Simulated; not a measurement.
# CeIr2Si2, PBE: a self-consistent calculation at fixed positions

Program: an electronic-structure code (development build), plane waves with its own PAW datasets. The cell matches entry 1535978 of the Crystallography Open Database, at 0.981 times its volume per atom.

## Input

Lengths are in Å, energies in eV and positions fractional. Keys for the starting density, mixing and convergence are left out.

```yaml
crystal:
  lattice:
    - [-2.03100719, 2.03100719, 5.05223099]
    - [2.03100719, -2.03100719, 5.05223099]
    - [2.03100719, 2.03100719, -5.05223099]
  atoms:
    - { symbol: Ce, position: [0.0, 0.0, 0.0] }
    - { symbol: Ir, position: [0.75, 0.25, 0.5] }
    - { symbol: Ir, position: [0.25, 0.75, 0.5] }
    - { symbol: Si, position: [0.3758, 0.3758, 0.0] }
    - { symbol: Si, position: [0.6242, 0.6242, 0.0] }
kpoints:
  mp_grid: { grid: [5, 5, 6], shift: [0.0, 0.0, 0.5] }
magnetization:
  spin_polarized: true
scf:
  occupations: { method: fermi_dirac, width: 0.0198 }
hamiltonian:
  pseudopotentials: { kind: paw }
  xc: pbe
basis:
  ecutwfc: 420
```

## Result

- Free energy: -31722.9721 eV per cell, -6344.5944 eV per atom (its zero depends on the PAW datasets)
- Energy extrapolated to zero smearing: -31722.9698 eV per cell
- Valence electrons: 54
- k-points at the start of the run: 45
- Spin: collinear
- Total spin moment of the cell: about 0.5 μB

Electrons near each atom are the smooth valence density's integral over a sphere (radii in Å: Ce 1.40, Ir 1.40, Si 1.40). The spheres may overlap, only waves up to 11 Å⁻¹ are summed, and the values aren't ionic charges. The spin moments are the program's own, from other spheres that don't overlap.

| Atom | Electrons | Spin moment, μB |
|---|---|---|
| Ce 1 | 9.37 | 0.45 |
| Ir 2 | 16.30 | -0.01 |
| Ir 3 | 16.30 | -0.01 |
| Si 4 | 4.07 | 0.00 |
| Si 5 | 4.07 | 0.00 |

Long-wave Fourier components of the smooth valence density, as its integral over the cell times exp(-iG·r), in electrons:

| h k l | d, Å | Re | Im |
|---|---|---|---|
| 1 1 -1 | 5.052 | -19.5 | 0.00 |
| 0 1 0 | 3.769 | 3.79 | 0.00 |
| 0 1 -1 | 3.769 | 3.79 | 0.00 |
| 1 0 0 | 3.769 | 3.79 | 0.00 |
| 1 0 -1 | 3.769 | 3.79 | 0.00 |
| 0 0 1 | 2.872 | -13.0 | 0.00 |
| 1 -1 0 | 2.872 | -13.0 | 0.00 |
| 1 2 -2 | 2.593 | 4.31 | 0.00 |
| 1 2 -1 | 2.593 | 4.31 | 0.00 |
| 2 1 -2 | 2.593 | 4.31 | 0.00 |
| 2 1 -1 | 2.593 | 4.31 | 0.00 |
| 2 2 -2 | 2.526 | 18.2 | 0.00 |
| 0 2 -1 | 2.497 | 19.1 | 0.00 |
| 1 1 0 | 2.497 | 19.1 | 0.00 |

This state isn't known to be the ground state. An open f shell has many self-consistent states, and a run often ends in a higher one.
